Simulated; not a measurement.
# Sb2Ni4Mg2LiIrF6, PBE: a self-consistent calculation at fixed positions

Program: an electronic-structure code (development build), plane waves with its own PAW datasets. The cell is a stack of two films. It was generated, and needn't be a real material.

## Input

Lengths are in Å, energies in eV and positions fractional. Keys for the starting density, mixing and convergence are left out.

```yaml
crystal:
  lattice:
    - [4.538249, 0.117827, -0.076231]
    - [2.167083, -4.012055, -0.005437]
    - [-0.19884, -0.098425, 12.429253]
  atoms:
    - { symbol: Sb, position: [0.224555, 0.697612, 0.195711] }
    - { symbol: Sb, position: [0.558454, 0.007602, 0.452253] }
    - { symbol: Ni, position: [0.902784, 0.378251, 0.138403] }
    - { symbol: Ni, position: [0.228341, 0.695219, 0.400645] }
    - { symbol: Ni, position: [0.218174, 0.702523, 0.032064] }
    - { symbol: Ni, position: [0.579942, 0.036403, 0.270296] }
    - { symbol: Mg, position: [0.547509, 0.075817, 0.083394] }
    - { symbol: Mg, position: [0.880528, 0.369407, 0.337053] }
    - { symbol: Li, position: [0.044569, 0.870738, 0.696866] }
    - { symbol: Ir, position: [0.405685, 0.139236, 0.907674] }
    - { symbol: F, position: [0.386196, 0.495955, 0.790517] }
    - { symbol: F, position: [0.75549, 0.839685, 0.796235] }
    - { symbol: F, position: [0.168224, 0.128167, 0.800208] }
    - { symbol: F, position: [0.826666, 0.133822, 0.571845] }
    - { symbol: F, position: [0.494492, 0.747532, 0.573972] }
    - { symbol: F, position: [0.062097, 0.477178, 0.57413] }
kpoints:
  mp_grid: { grid: [5, 5, 2], shift: [0.5, 0.5, 0.0] }
magnetization:
  spin_polarized: false
scf:
  occupations: { method: cold, width: 0.1593 }
  lower_state_search: "off"
hamiltonian:
  pseudopotentials: { kind: paw }
  xc: pbe
total_charge: -1
basis:
  ecutwfc: 420
```

## Result

- Free energy: -57147.2479 eV per cell, -3571.7030 eV per atom (its zero depends on the PAW datasets)
- Energy extrapolated to zero smearing: -57147.2480 eV per cell
- Valence electrons: 185
- k-points at the start of the run: 26
- Spin: not polarised

Electrons near each atom are the smooth valence density's integral over a sphere (radii in Å: Sb 1.40, Ni 1.38, Mg 1.40, Li 1.40, Ir 1.40, F 0.96). The spheres may overlap, only waves up to 11 Å⁻¹ are summed, and the values aren't ionic charges.

| Atom | Electrons |
|---|---|
| Sb 1 | 13.66 |
| Sb 2 | 13.28 |
| Ni 3 | 17.56 |
| Ni 4 | 17.58 |
| Ni 5 | 17.92 |
| Ni 6 | 17.89 |
| Mg 7 | 9.69 |
| Mg 8 | 9.15 |
| Li 9 | 3.42 |
| Ir 10 | 16.38 |
| F 11 | 6.64 |
| F 12 | 6.65 |
| F 13 | 6.88 |
| F 14 | 6.67 |
| F 15 | 6.66 |
| F 16 | 6.60 |

Long-wave Fourier components of the smooth valence density, as its integral over the cell times exp(-iG·r), in electrons:

| h k l | d, Å | Re | Im |
|---|---|---|---|
| 0 0 1 | 12.423 | 6.62 | -34.9 |
| 0 0 2 | 6.212 | 1.74 | 3.04 |
| 0 0 3 | 4.141 | -15.8 | -11.0 |
| 0 1 0 | 4.067 | 11.6 | 8.58 |
| 1 0 0 | 4.047 | -13.1 | -20.8 |
| 1 0 -1 | 3.889 | -5.15 | -12.6 |
| 0 1 1 | 3.882 | 2.11 | -4.28 |
| 1 1 0 | 3.876 | -5.17 | 19.4 |
| 0 1 -1 | 3.848 | -7.80 | -13.0 |
| 1 0 1 | 3.808 | 4.96 | -16.1 |
| 1 1 -1 | 3.722 | -5.24 | 9.01 |
| 1 1 1 | 3.679 | 0.64 | -4.22 |
| 1 0 -2 | 3.448 | -16.3 | 6.52 |
| 0 1 2 | 3.425 | -0.79 | 26.7 |

This state isn't known to be the ground state.
